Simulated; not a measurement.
# C2Zr2F12, a composed functional: a self-consistent calculation at fixed positions

Program: an electronic-structure code (development build), plane waves with its own PAW datasets. The cell is a known structure type with other elements put in, at an estimated volume. It was generated, and needn't be a real material.

## Input

Lengths are in Å, energies in eV and positions fractional. Keys for the starting density, mixing and convergence are left out.

```yaml
crystal:
  lattice:
    - [3.499892, 5.174883, 0.0]
    - [3.499892, -5.174883, 0.0]
    - [0.0, 0.0, -5.022238]
  atoms:
    - { symbol: C, position: [0.25, 0.75, 0.5584] }
    - { symbol: C, position: [0.75, 0.25, 0.4416] }
    - { symbol: Zr, position: [0.25, 0.25, 0.0] }
    - { symbol: Zr, position: [0.75, 0.75, 0.0] }
    - { symbol: F, position: [0.43, 0.57, 0.847] }
    - { symbol: F, position: [0.07, 0.93, 0.847] }
    - { symbol: F, position: [0.57, 0.43, 0.153] }
    - { symbol: F, position: [0.93, 0.07, 0.153] }
    - { symbol: F, position: [0.677, 0.927, 0.753] }
    - { symbol: F, position: [0.823, 0.573, 0.753] }
    - { symbol: F, position: [0.927, 0.677, 0.247] }
    - { symbol: F, position: [0.573, 0.823, 0.247] }
    - { symbol: F, position: [0.323, 0.073, 0.247] }
    - { symbol: F, position: [0.177, 0.427, 0.247] }
    - { symbol: F, position: [0.073, 0.323, 0.753] }
    - { symbol: F, position: [0.427, 0.177, 0.753] }
kpoints:
  mp_grid: { grid: [3, 3, 4], shift: [0.0, 0.0, 0.5] }
magnetization:
  spin_polarized: false
scf:
  occupations: { method: gaussian, width: 0.016 }
  lower_state_search: "off"
hamiltonian:
  pseudopotentials: { kind: paw }
  xc:
    exchange: { pbe: { weight: 1.0, kappa: 0.587, mu: 0.1248 } }
    correlation: { pbe: { weight: 1.0, beta: 0.0458 } }
basis:
  ecutwfc: 420
```

## Result

- Free energy: -18337.8335 eV per cell, -1146.1146 eV per atom (its zero depends on the PAW datasets)
- Energy extrapolated to zero smearing: -18337.8335 eV per cell
- Valence electrons: 116
- k-points at the start of the run: 8
- Spin: not polarised

Electrons near each atom are the smooth valence density's integral over a sphere (radii in Å: C 1.06, Zr 1.40, F 0.96). The spheres may overlap, only waves up to 11 Å⁻¹ are summed, and the values aren't ionic charges.

| Atom | Electrons |
|---|---|
| C 1 | 2.49 |
| C 2 | 2.49 |
| Zr 3 | 12.13 |
| Zr 4 | 12.13 |
| F 5 | 6.76 |
| F 6 | 6.76 |
| F 7 | 6.76 |
| F 8 | 6.76 |
| F 9 | 6.75 |
| F 10 | 6.75 |
| F 11 | 6.75 |
| F 12 | 6.75 |
| F 13 | 6.75 |
| F 14 | 6.75 |
| F 15 | 6.75 |
| F 16 | 6.75 |

Long-wave Fourier components of the smooth valence density, as its integral over the cell times exp(-iG·r), in electrons:

| h k l | d, Å | Re | Im |
|---|---|---|---|
| 1 -1 0 | 5.175 | 28.6 | 0.00 |
| 0 0 1 | 5.022 | 28.0 | 0.00 |
| 0 1 1 | 3.796 | 0.93 | 0.00 |
| 0 1 -1 | 3.796 | -0.93 | 0.00 |
| 1 0 1 | 3.796 | -0.93 | 0.00 |
| 1 0 -1 | 3.796 | 0.93 | 0.00 |
| 1 -1 1 | 3.604 | 26.6 | 0.00 |
| 1 -1 -1 | 3.604 | 26.6 | 0.00 |
| 1 1 0 | 3.500 | -23.3 | 0.00 |
| 0 2 0 | 2.899 | -1.22 | 0.00 |
| 2 0 0 | 2.899 | -1.22 | 0.00 |
| 1 1 1 | 2.871 | -2.93 | 0.00 |
| 1 1 -1 | 2.871 | -2.93 | 0.00 |
| 1 -2 1 | 2.635 | 5.76 | 0.00 |

This state isn't known to be the ground state.
